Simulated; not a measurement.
# S4Al2Cu2, PBE with spin-orbit coupling: a self-consistent calculation at fixed positions

Program: an electronic-structure code (development build), plane waves with its own PAW datasets. The cell is strained, with displaced atoms. It was generated, and needn't be a real material.

## Input

Lengths are in Å, energies in eV and positions fractional. Keys for the starting density, mixing and convergence are left out.

```yaml
crystal:
  lattice:
    - [-0.121576, 5.345593, 0.055913]
    - [5.432518, -0.121576, 0.097706]
    - [2.559641, 2.557169, -5.413835]
  atoms:
    - { symbol: S, position: [0.353432, 0.366418, 0.746084] }
    - { symbol: S, position: [0.606554, 0.114107, 0.244842] }
    - { symbol: S, position: [0.968708, 0.853081, 0.752343] }
    - { symbol: S, position: [0.163561, 0.679817, 0.262379] }
    - { symbol: Al, position: [0.497422, 0.498255, 0.99811] }
    - { symbol: Al, position: [0.254981, 0.759239, 0.533428] }
    - { symbol: Cu, position: [0.975992, 0.9941, 0.022207], spin: 1, spin_axis: [0.39309, 0.39271, -0.83142] }
    - { symbol: Cu, position: [0.748288, 0.244379, 0.500886], spin: 1, spin_axis: [0.39309, 0.39271, -0.83142] }
kpoints:
  mp_grid: { grid: [4, 4, 4], shift: [0.5, 0.5, 0.0] }
magnetization:
  noncollinear: true
  spin_orbit: true
scf:
  occupations: { method: methfessel_paxton, width: 0.1267 }
hamiltonian:
  pseudopotentials: { kind: paw_fr }
  xc: pbe
basis:
  ecutwfc: 420
```

## Result

- Free energy: -17938.2565 eV per cell, -2242.2821 eV per atom (its zero depends on the PAW datasets)
- Energy extrapolated to zero smearing: -17938.2565 eV per cell
- Valence electrons: 68
- k-points at the start of the run: 64
- Spin: spinor wavefunctions, with every site's spin moment under 0.01 μB

Electrons near each atom are the smooth valence density's integral over a sphere (radii in Å: S 1.32, Al 1.40, Cu 1.40). The spheres may overlap, only waves up to 11 Å⁻¹ are summed, and the values aren't ionic charges.

| Atom | Electrons |
|---|---|
| S 1 | 5.45 |
| S 2 | 5.52 |
| S 3 | 5.65 |
| S 4 | 5.43 |
| Al 5 | 1.94 |
| Al 6 | 3.11 |
| Cu 7 | 18.80 |
| Cu 8 | 18.28 |

Long-wave Fourier components of the smooth valence density, as the integral over the cell of the density times exp(-iG·r), in electrons:

| h k l | d, Å | Re | Im |
|---|---|---|---|
| 0 0 1 | 5.487 | -0.48 | -1.96 |
| 0 1 0 | 4.935 | 17.4 | -13.5 |
| 1 0 0 | 4.844 | 15.6 | 14.2 |
| 0 1 1 | 4.795 | 15.7 | 11.7 |
| 1 0 1 | 4.762 | 17.3 | -12.0 |
| 1 -1 0 | 3.896 | -1.17 | -0.62 |
| 1 1 1 | 3.722 | -0.54 | -0.12 |
| 1 -1 1 | 3.192 | 32.4 | 10.0 |
| 1 -1 -1 | 3.162 | 29.2 | -7.17 |
| 1 1 0 | 3.139 | 32.3 | 14.1 |
| 0 1 -1 | 3.085 | 13.3 | 17.7 |
| 1 0 -1 | 3.049 | 12.7 | -11.5 |
| 1 1 2 | 3.025 | 28.2 | -10.6 |
| 1 0 2 | 2.988 | 13.9 | 14.9 |

This state isn't known to be the ground state.
